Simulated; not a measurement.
# Br7C14, r2SCAN: a self-consistent calculation at fixed positions

Program: an electronic-structure code (development build), plane waves with its own PAW datasets. The cell is a slab in vacuum. It was generated, and needn't be a real material.

## Input

Lengths are in Å, energies in eV and positions fractional. Keys for the starting density, mixing and convergence are left out.

```yaml
crystal:
  lattice:
    - [3.898645, 0.0, 0.0]
    - [0.052035, 3.884317, 0.0]
    - [0.0, 0.0, 37.97768784]
  atoms:
    - { symbol: Br, position: [0.289432, 0.233704, 0.24392479] }
    - { symbol: Br, position: [0.774675, 0.724361, 0.327303] }
    - { symbol: Br, position: [0.31526, 0.241958, 0.40908891] }
    - { symbol: Br, position: [0.833499, 0.742803, 0.50065997] }
    - { symbol: Br, position: [0.372376, 0.25278, 0.58527683] }
    - { symbol: Br, position: [0.934287, 0.72531, 0.67209527] }
    - { symbol: Br, position: [0.439553, 0.222029, 0.75961433] }
    - { symbol: C, position: [0.753414, 0.762714, 0.263392] }
    - { symbol: C, position: [0.283576, 0.233682, 0.34564387] }
    - { symbol: C, position: [0.818366, 0.751511, 0.43224106] }
    - { symbol: C, position: [0.369412, 0.257053, 0.51681518] }
    - { symbol: C, position: [0.859808, 0.733732, 0.59988248] }
    - { symbol: C, position: [0.412454, 0.233901, 0.68925028] }
    - { symbol: C, position: [0.9366, 0.753685, 0.77618437] }
    - { symbol: C, position: [0.75978, 0.769025, 0.22381563] }
    - { symbol: C, position: [0.30997, 0.249066, 0.31258841] }
    - { symbol: C, position: [0.797348, 0.737608, 0.39522746] }
    - { symbol: C, position: [0.344261, 0.278334, 0.48057847] }
    - { symbol: C, position: [0.862099, 0.745273, 0.5675905] }
    - { symbol: C, position: [0.385402, 0.228624, 0.6542849] }
    - { symbol: C, position: [0.935613, 0.711656, 0.74349012] }
kpoints:
  mp_grid: { grid: [5, 5, 1], shift: [0.0, 0.5, 0.0] }
magnetization:
  spin_polarized: false
scf:
  occupations: { method: fermi_dirac }
  lower_state_search: "off"
hamiltonian:
  pseudopotentials: { kind: paw }
  xc: r2scan
efield:
  axis: 3
  dipole_correction: true
basis:
  ecutwfc: 500
```

## Result

- Free energy: -23014.9122 eV per cell, -1095.9482 eV per atom (its zero depends on the PAW datasets)
- Energy extrapolated to zero smearing: -23014.7032 eV per cell
- Valence electrons: 105
- k-points at the start of the run: 13
- Spin: not polarised

Electrons near each atom are the smooth valence density's integral over a sphere (radii in Å: Br 1.40, C 1.06). The spheres may overlap, only waves up to 11 Å⁻¹ are summed, and the values aren't ionic charges.

| Atom | Electrons |
|---|---|
| Br 1 | 5.81 |
| Br 2 | 5.78 |
| Br 3 | 5.79 |
| Br 4 | 5.77 |
| Br 5 | 5.76 |
| Br 6 | 5.75 |
| Br 7 | 5.74 |
| C 8 | 3.47 |
| C 9 | 3.99 |
| C 10 | 3.63 |
| C 11 | 3.70 |
| C 12 | 4.06 |
| C 13 | 3.78 |
| C 14 | 3.95 |
| C 15 | 3.41 |
| C 16 | 3.99 |
| C 17 | 3.65 |
| C 18 | 3.69 |
| C 19 | 4.05 |
| C 20 | 3.78 |
| C 21 | 3.96 |

Long-wave Fourier components of the smooth valence density, as its integral over the cell times exp(-iG·r), in electrons:

| h k l | d, Å | Re | Im |
|---|---|---|---|
| 0 0 1 | 37.978 | -52.8 | -0.34 |
| 0 0 2 | 18.989 | -16.9 | 1.03 |
| 0 0 3 | 12.659 | 11.3 | 0.02 |
| 0 0 4 | 9.494 | 13.6 | -2.07 |
| 0 0 5 | 7.596 | 0.62 | 1.66 |
| 0 0 6 | 6.330 | -9.92 | 0.02 |
| 0 0 7 | 5.425 | -6.77 | 0.57 |
| 0 0 8 | 4.747 | 5.46 | -1.41 |
| 0 0 9 | 4.220 | 10.9 | -0.83 |
| 1 0 0 | 3.898 | -1.30 | 1.27 |
| 0 1 0 | 3.884 | -0.44 | 1.49 |
| 1 0 1 | 3.878 | 2.18 | 2.64 |
| 1 0 -1 | 3.878 | 0.26 | -2.65 |
| 0 1 1 | 3.864 | 0.97 | -0.19 |

This state isn't known to be the ground state.
